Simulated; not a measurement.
# LiCoO2, r2SCAN +U: a self-consistent calculation at fixed positions

Program: an electronic-structure code (development build), plane waves with its own PAW datasets. The cell is strained, with displaced atoms. It was generated, and needn't be a real material.

## Input

Lengths are in Å, energies in eV and positions fractional. Keys for the starting density, mixing and convergence are left out.

```yaml
crystal:
  lattice:
    - [1.483635, 2.412077, 0.147821]
    - [-1.478078, 2.408869, 0.085274]
    - [0.102219, -1.383059, 4.678268]
  atoms:
    - { symbol: Li, position: [0.99613, 0.000894, 0.995109] }
    - { symbol: Co, position: [0.512035, 0.505123, 0.504299] }
    - { symbol: O, position: [0.26078, 0.226942, 0.716335] }
    - { symbol: O, position: [0.755832, 0.761513, 0.281697] }
kpoints:
  mp_grid: { grid: [7, 7, 4], shift: [0.5, 0.0, 0.5] }
magnetization:
  spin_polarized: true
scf:
  occupations: { method: fermi_dirac }
hamiltonian:
  pseudopotentials: { kind: paw }
  xc: r2scan
  hubbard:
    projectors: all-electron-ortho-atomic
    sites: [{ species: Co, l: d, u_eff: 3.66 }]
    double_counting: amf
basis:
  ecutwfc: 500
```

## Result

- Free energy: -6477.3000 eV per cell, -1619.3250 eV per atom (its zero depends on the PAW datasets)
- Energy extrapolated to zero smearing: -6477.3000 eV per cell
- Valence electrons: 32
- k-points at the start of the run: 98
- Spin: collinear, with every site's spin moment under 0.01 μB

Electrons near each atom are the smooth valence density's integral over a sphere (radii in Å: Li 1.40, Co 1.39, O 0.95). The spheres may overlap, only waves up to 11 Å⁻¹ are summed, and the values aren't ionic charges.

| Atom | Electrons |
|---|---|
| Li 1 | 3.34 |
| Co 2 | 17.66 |
| O 3 | 5.81 |
| O 4 | 5.79 |

Eigenvalues of the Hubbard occupation matrices (spin up; spin down):

- Co 2 3d: 0.23 0.33 1.00 1.00 1.00; 0.22 0.33 1.00 1.00 1.00

Long-wave Fourier components of the smooth valence density, as its integral over the cell times exp(-iG·r), in electrons:

| h k l | d, Å | Re | Im |
|---|---|---|---|
| 0 0 1 | 4.736 | -14.5 | 0.44 |
| 1 0 0 | 2.518 | -9.64 | 0.89 |
| 0 1 0 | 2.488 | -8.62 | 0.37 |
| 0 0 2 | 2.368 | 5.60 | -0.57 |
| 0 1 -1 | 2.366 | 5.01 | -0.34 |
| 1 1 0 | 2.345 | 4.93 | -1.01 |
| 1 1 -1 | 2.333 | -8.21 | 0.82 |
| 1 0 -1 | 2.312 | 5.15 | -0.11 |
| 1 0 1 | 2.144 | 18.1 | -1.25 |
| 0 1 1 | 2.069 | 17.4 | -0.29 |
| 1 1 1 | 1.927 | -6.02 | 1.30 |
| 1 1 -2 | 1.907 | 15.9 | -0.70 |
| 0 1 -2 | 1.873 | -5.94 | -0.25 |
| 1 0 -2 | 1.809 | -5.16 | 0.00 |

This state isn't known to be the ground state.
